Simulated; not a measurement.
# Rh2Ge2Sm, RPBE +U: a self-consistent calculation at fixed positions

Program: an electronic-structure code (development build), plane waves with its own PAW datasets. The cell is a slab in vacuum. It was generated, and needn't be a real material.

## Input

Lengths are in Å, energies in eV and positions fractional. Keys for the starting density, mixing and convergence are left out.

```yaml
crystal:
  lattice:
    - [4.118663, 0.0, 0.0]
    - [-0.00511, 4.130511, 0.0]
    - [0.0, 0.0, 17.241439]
  atoms:
    - { symbol: Rh, position: [0.042728, 0.611793, 0.173117] }
    - { symbol: Rh, position: [0.543032, 0.04882, 0.187138] }
    - { symbol: Ge, position: [0.606171, 0.590729, 0.115664] }
    - { symbol: Ge, position: [0.067334, 0.009948, 0.260491] }
    - { symbol: Sm, position: [0.107953, 0.09529, 0.024002] }
kpoints:
  mp_grid: { grid: [5, 4, 1], shift: [0.5, 0.5, 0.0] }
magnetization:
  spin_polarized: false
scf:
  occupations: { method: fermi_dirac, width: 0.0524 }
hamiltonian:
  pseudopotentials: { kind: paw }
  xc: rpbe
  hubbard:
    projectors: atomic
    sites:
      - { species: Rh, l: d, u_eff: 1.22 }
      - { species: Sm, l: f, u_eff: 6.52 }
basis:
  ecutwfc: 420
```

## Result

- Free energy: -29670.5379 eV per cell, -5934.1076 eV per atom (its zero depends on the PAW datasets)
- Energy extrapolated to zero smearing: -29670.5297 eV per cell
- Valence electrons: 78
- k-points at the start of the run: 10
- Spin: not polarised

Electrons near each atom are the smooth valence density's integral over a sphere (radii in Å: Rh 1.40, Ge 1.40, Sm 1.40). The spheres may overlap, only waves up to 11 Å⁻¹ are summed, and the values aren't ionic charges.

| Atom | Electrons |
|---|---|
| Rh 1 | 16.80 |
| Rh 2 | 16.54 |
| Ge 3 | 13.84 |
| Ge 4 | 13.16 |
| Sm 5 | 13.75 |

Eigenvalues of the Hubbard occupation matrices (for one spin):

- Rh 1 4d: 0.87 0.90 0.92 0.93 0.94
- Rh 2 4d: 0.86 0.91 0.92 0.92 0.93
- Sm 5 4f: 0.00 0.00 0.00 0.00 0.99 0.99 0.99

Long-wave Fourier components of the smooth valence density, as its integral over the cell times exp(-iG·r), in electrons:

| h k l | d, Å | Re | Im |
|---|---|---|---|
| 0 0 1 | 17.241 | 39.0 | -55.6 |
| 0 0 2 | 8.621 | -18.1 | -40.4 |
| 0 0 3 | 5.747 | -21.5 | 3.44 |
| 0 0 4 | 4.310 | 4.41 | 13.7 |
| 0 1 0 | 4.130 | 13.3 | 3.72 |
| 1 0 0 | 4.119 | 9.95 | -4.52 |
| 0 1 1 | 4.017 | 7.53 | -7.97 |
| 0 1 -1 | 4.017 | -4.88 | 9.76 |
| 1 0 1 | 4.006 | 1.33 | -6.69 |
| 1 0 -1 | 4.006 | 3.05 | 3.53 |
| 0 1 2 | 3.725 | 1.63 | 0.93 |
| 0 1 -2 | 3.725 | -14.6 | -13.3 |
| 1 0 2 | 3.716 | 3.49 | 4.24 |
| 1 0 -2 | 3.716 | -6.17 | -7.35 |

This state isn't known to be the ground state.
